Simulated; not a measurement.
# Si2Pt2P, a composed functional: a self-consistent calculation at fixed positions

Program: an electronic-structure code (development build), plane waves with its own PAW datasets. The cell is a known structure type with other elements put in, then strained and with its atoms displaced. It was generated, and needn't be a real material.

## Input

Lengths are in Å, energies in eV and positions fractional. Keys for the starting density, mixing and convergence are left out.

```yaml
crystal:
  lattice:
    - [-0.086268, 4.173743, -0.079599]
    - [4.190335, -0.086268, -0.106432]
    - [2.174031, 2.134978, -4.698979]
  atoms:
    - { symbol: Si, position: [0.350481, 0.345926, 0.279381] }
    - { symbol: Si, position: [0.616114, 0.610227, 0.742259] }
    - { symbol: Pt, position: [0.73905, 0.253741, 0.490545] }
    - { symbol: Pt, position: [0.226406, 0.756599, 0.487287] }
    - { symbol: P, position: [0.996717, 0.005655, 0.991984] }
kpoints:
  mp_grid: { grid: [5, 5, 4], shift: [0.5, 0.0, 0.5] }
magnetization:
  spin_polarized: false
scf:
  occupations: { method: fermi_dirac, width: 0.0149 }
  lower_state_search: "off"
hamiltonian:
  pseudopotentials: { kind: paw }
  xc: { exchange: r2scan, correlation: pbesol }
basis:
  ecutwfc: 500
```

## Result

- Free energy: -27144.0755 eV per cell, -5428.8151 eV per atom (its zero depends on the PAW datasets)
- Energy extrapolated to zero smearing: -27144.0743 eV per cell
- Valence electrons: 49
- k-points at the start of the run: 50
- Spin: not polarised

Electrons near each atom are the smooth valence density's integral over a sphere (radii in Å: Si 1.40, Pt 1.40, P 1.39). The spheres may overlap, only waves up to 11 Å⁻¹ are summed, and the values aren't ionic charges.

| Atom | Electrons |
|---|---|
| Si 1 | 4.24 |
| Si 2 | 3.85 |
| Pt 3 | 17.40 |
| Pt 4 | 17.42 |
| P 5 | 4.07 |

Long-wave Fourier components of the smooth valence density, as its integral over the cell times exp(-iG·r), in electrons:

| h k l | d, Å | Re | Im |
|---|---|---|---|
| 0 0 1 | 4.599 | -25.8 | -1.82 |
| 0 1 1 | 3.886 | 0.24 | -0.12 |
| 1 0 1 | 3.856 | -1.10 | -0.12 |
| 1 0 0 | 3.740 | 1.24 | -0.09 |
| 0 1 0 | 3.734 | 0.46 | -0.42 |
| 1 -1 0 | 3.018 | -17.8 | -3.10 |
| 1 1 1 | 2.892 | -17.5 | -2.67 |
| 0 1 2 | 2.538 | 1.82 | 0.09 |
| 1 -1 -1 | 2.534 | 19.1 | 1.36 |
| 1 1 2 | 2.523 | 18.6 | 3.91 |
| 1 0 2 | 2.519 | 3.01 | 0.39 |
| 1 -1 1 | 2.513 | 18.5 | 3.91 |
| 1 0 -1 | 2.423 | 1.16 | 0.05 |
| 0 1 -1 | 2.413 | 1.28 | 0.08 |

This state isn't known to be the ground state.
